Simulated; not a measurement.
# Ge2Ag2Tb2, r2SCAN: a self-consistent calculation at fixed positions

Program: an electronic-structure code (development build), plane waves with its own PAW datasets. The cell is a known structure type with other elements put in, then strained and with its atoms displaced. It was generated, and needn't be a real material.

## Input

Lengths are in Å, energies in eV and positions fractional. Keys for the starting density, mixing and convergence are left out.

```yaml
crystal:
  lattice:
    - [2.145912, 4.02362, 0.072368]
    - [-2.295036, 4.109716, 0.005932]
    - [0.115086, 0.07831, 7.633917]
  atoms:
    - { symbol: Ge, position: [0.297979, 0.317073, 0.457732] }
    - { symbol: Ge, position: [0.676782, 0.664275, 0.973467] }
    - { symbol: Ag, position: [0.307506, 0.345801, 0.983718] }
    - { symbol: Ag, position: [0.646182, 0.676882, 0.504993] }
    - { symbol: Tb, position: [0.006263, 0.022756, 0.243956] }
    - { symbol: Tb, position: [0.974223, 0.009604, 0.725531] }
kpoints:
  mp_grid: { grid: [5, 5, 3], shift: [0.5, 0.5, 0.0] }
magnetization:
  spin_polarized: false
scf:
  occupations: { method: fermi_dirac }
  lower_state_search: standard
hamiltonian:
  pseudopotentials: { kind: paw }
  xc: r2scan
basis:
  ecutwfc: 500
```

## Result

- Free energy: -43719.6413 eV per cell, -7286.6069 eV per atom (its zero depends on the PAW datasets)
- Energy extrapolated to zero smearing: -43719.5193 eV per cell
- Valence electrons: 104
- k-points at the start of the run: 38
- Spin: not polarised

Electrons near each atom are the smooth valence density's integral over a sphere (radii in Å: Ge 1.40, Ag 1.40, Tb 1.40). The spheres may overlap, only waves up to 11 Å⁻¹ are summed, and the values aren't ionic charges.

| Atom | Electrons |
|---|---|
| Ge 1 | 13.06 |
| Ge 2 | 13.01 |
| Ag 3 | 18.21 |
| Ag 4 | 18.25 |
| Tb 5 | 16.72 |
| Tb 6 | 16.71 |

Long-wave Fourier components of the smooth valence density, as its integral over the cell times exp(-iG·r), in electrons:

| h k l | d, Å | Re | Im |
|---|---|---|---|
| 0 0 1 | 7.630 | -1.79 | 0.90 |
| 1 1 0 | 4.064 | -2.20 | -4.30 |
| 0 1 0 | 3.959 | 2.09 | -2.36 |
| 1 0 0 | 3.833 | 4.66 | -1.08 |
| 0 0 2 | 3.815 | 22.3 | 6.10 |
| 1 1 1 | 3.618 | -2.37 | 8.45 |
| 1 1 -1 | 3.556 | -0.15 | 8.09 |
| 0 1 -1 | 3.539 | 0.02 | -4.88 |
| 0 1 1 | 3.489 | -8.69 | -6.44 |
| 1 0 1 | 3.476 | -5.30 | -6.32 |
| 1 0 -1 | 3.377 | 6.21 | -4.20 |
| 1 1 2 | 2.811 | -47.0 | -12.7 |
| 0 1 -2 | 2.771 | -44.6 | 12.0 |
| 1 0 2 | 2.755 | -33.3 | -9.65 |

This state isn't known to be the ground state.
